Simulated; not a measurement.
# CsFeN3Zn6, PBE: a self-consistent calculation at fixed positions

Program: an electronic-structure code (development build), plane waves with its own PAW datasets. The cell is a known structure type with other elements put in, then strained and with its atoms displaced. It was generated, and needn't be a real material.

## Input

Lengths are in Å, energies in eV and positions fractional. Keys for the starting density, mixing and convergence are left out.

```yaml
crystal:
  lattice:
    - [5.909504, 0.018572, -0.141402]
    - [0.018572, 5.577479, 0.140253]
    - [-0.141402, 0.140253, 5.791207]
  atoms:
    - { symbol: Cs, position: [0.002484, 0.000978, 0.991197] }
    - { symbol: Fe, position: [0.502876, 0.502859, 0.500822] }
    - { symbol: "N", position: [0.002415, 0.501889, 0.502519] }
    - { symbol: "N", position: [0.505167, 0.000665, 0.498607] }
    - { symbol: "N", position: [0.49926, 0.495042, 0.00384] }
    - { symbol: Zn, position: [0.001844, 0.241338, 0.495718] }
    - { symbol: Zn, position: [0.999047, 0.763921, 0.497011] }
    - { symbol: Zn, position: [0.493089, 0.00016, 0.247569] }
    - { symbol: Zn, position: [0.495395, 0.00603, 0.754215] }
    - { symbol: Zn, position: [0.236037, 0.501109, 0.007351] }
    - { symbol: Zn, position: [0.758439, 0.498223, 0.997983] }
kpoints:
  mp_grid: { grid: [3, 3, 3], shift: [0.0, 0.0, 0.0] }
magnetization:
  spin_polarized: false
scf:
  occupations: { method: fermi_dirac }
  lower_state_search: "off"
hamiltonian:
  pseudopotentials: { kind: paw }
  xc: pbe
basis:
  ecutwfc: 420
```

## Result

- Free energy: -31194.0139 eV per cell, -2835.8194 eV per atom (its zero depends on the PAW datasets)
- Energy extrapolated to zero smearing: -31193.8069 eV per cell
- Valence electrons: 112
- k-points at the start of the run: 14
- Spin: not polarised

Electrons near each atom are the smooth valence density's integral over a sphere (radii in Å: Cs 1.40, Fe 1.40, N 1.02, Zn 1.40). The spheres may overlap, only waves up to 11 Å⁻¹ are summed, and the values aren't ionic charges.

| Atom | Electrons |
|---|---|
| Cs 1 | 6.82 |
| Fe 2 | 14.83 |
| N 3 | 5.68 |
| N 4 | 5.64 |
| N 5 | 5.32 |
| Zn 6 | 12.69 |
| Zn 7 | 12.67 |
| Zn 8 | 12.61 |
| Zn 9 | 12.48 |
| Zn 10 | 12.23 |
| Zn 11 | 12.32 |

Long-wave Fourier components of the smooth valence density, as its integral over the cell times exp(-iG·r), in electrons:

| h k l | d, Å | Re | Im |
|---|---|---|---|
| 1 0 0 | 5.904 | -10.9 | -0.59 |
| 0 0 1 | 5.781 | -12.1 | -0.49 |
| 0 1 0 | 5.572 | -11.0 | -0.37 |
| 1 0 -1 | 4.235 | -3.98 | -0.26 |
| 0 1 1 | 4.115 | -6.41 | 0.02 |
| 1 1 0 | 4.069 | -5.69 | -0.54 |
| 1 -1 0 | 4.036 | -5.68 | -1.09 |
| 1 0 1 | 4.034 | -5.48 | -0.42 |
| 0 1 -1 | 3.916 | -7.02 | -0.90 |
| 1 -1 -1 | 3.422 | -1.32 | -0.48 |
| 1 1 1 | 3.332 | -0.04 | 0.36 |
| 1 1 -1 | 3.323 | -0.05 | 0.10 |
| 1 -1 1 | 3.207 | -0.11 | -0.18 |
| 2 0 0 | 2.952 | 41.6 | -0.25 |

This state isn't known to be the ground state.
